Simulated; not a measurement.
# O3AgN, r2SCAN: a self-consistent calculation at fixed positions

Program: an electronic-structure code (development build), plane waves with its own PAW datasets. The cell is a slab in vacuum. It was generated, and needn't be a real material.

## Input

Lengths are in Å, energies in eV and positions fractional. Keys for the starting density, mixing and convergence are left out.

```yaml
crystal:
  lattice:
    - [4.107, 0.0, 0.0]
    - [0.770176, -3.934211, 0.0]
    - [0.0, 0.0, 19.14298537]
  atoms:
    - { symbol: O, position: [0.29737, 0.667753, 0.55520712] }
    - { symbol: O, position: [0.633417, 0.607715, 0.47403401] }
    - { symbol: O, position: [0.709991, 0.269716, 0.55597312] }
    - { symbol: Ag, position: [0.035871, 0.01782, 0.44402688] }
    - { symbol: "N", position: [0.549046, 0.520417, 0.52759359] }
kpoints:
  mp_grid: { grid: [5, 5, 1], shift: [0.5, 0.0, 0.0] }
magnetization:
  spin_polarized: false
scf:
  occupations: { method: fermi_dirac, width: 0.0128 }
  lower_state_search: "off"
hamiltonian:
  pseudopotentials: { kind: paw }
  xc: r2scan
efield:
  axis: 3
  dipole_correction: true
basis:
  ecutwfc: 500
```

## Result

- Free energy: -9686.0529 eV per cell, -1937.2106 eV per atom (its zero depends on the PAW datasets)
- Energy extrapolated to zero smearing: -9686.0529 eV per cell
- Valence electrons: 42
- k-points at the start of the run: 13
- Spin: not polarised

Electrons near each atom are the smooth valence density's integral over a sphere (radii in Å: O 0.95, Ag 1.40, N 1.02). The spheres may overlap, only waves up to 11 Å⁻¹ are summed, and the values aren't ionic charges.

| Atom | Electrons |
|---|---|
| O 1 | 6.07 |
| O 2 | 6.25 |
| O 3 | 6.05 |
| Ag 4 | 17.70 |
| N 5 | 7.44 |

Long-wave Fourier components of the smooth valence density, as the integral over the cell of the density times exp(-iG·r), in electrons:

| h k l | d, Å | Re | Im |
|---|---|---|---|
| 0 0 1 | 19.143 | -39.5 | -2.36 |
| 0 0 2 | 9.572 | 32.7 | 4.31 |
| 0 0 3 | 6.381 | -22.8 | -5.55 |
| 0 0 4 | 4.786 | 11.7 | 5.96 |
| 1 0 0 | 4.030 | 4.97 | 1.60 |
| 1 0 1 | 3.944 | -5.02 | -7.62 |
| 1 0 -1 | 3.944 | -3.61 | 4.18 |
| 0 1 0 | 3.934 | 4.12 | 1.34 |
| 0 1 1 | 3.854 | -3.33 | -7.42 |
| 0 1 -1 | 3.854 | -3.64 | 4.56 |
| 0 0 5 | 3.829 | -1.13 | -5.61 |
| 1 0 2 | 3.715 | 3.73 | 12.8 |
| 1 0 -2 | 3.715 | 1.25 | -8.75 |
| 0 1 2 | 3.639 | 1.42 | 12.6 |

This state isn't known to be the ground state.
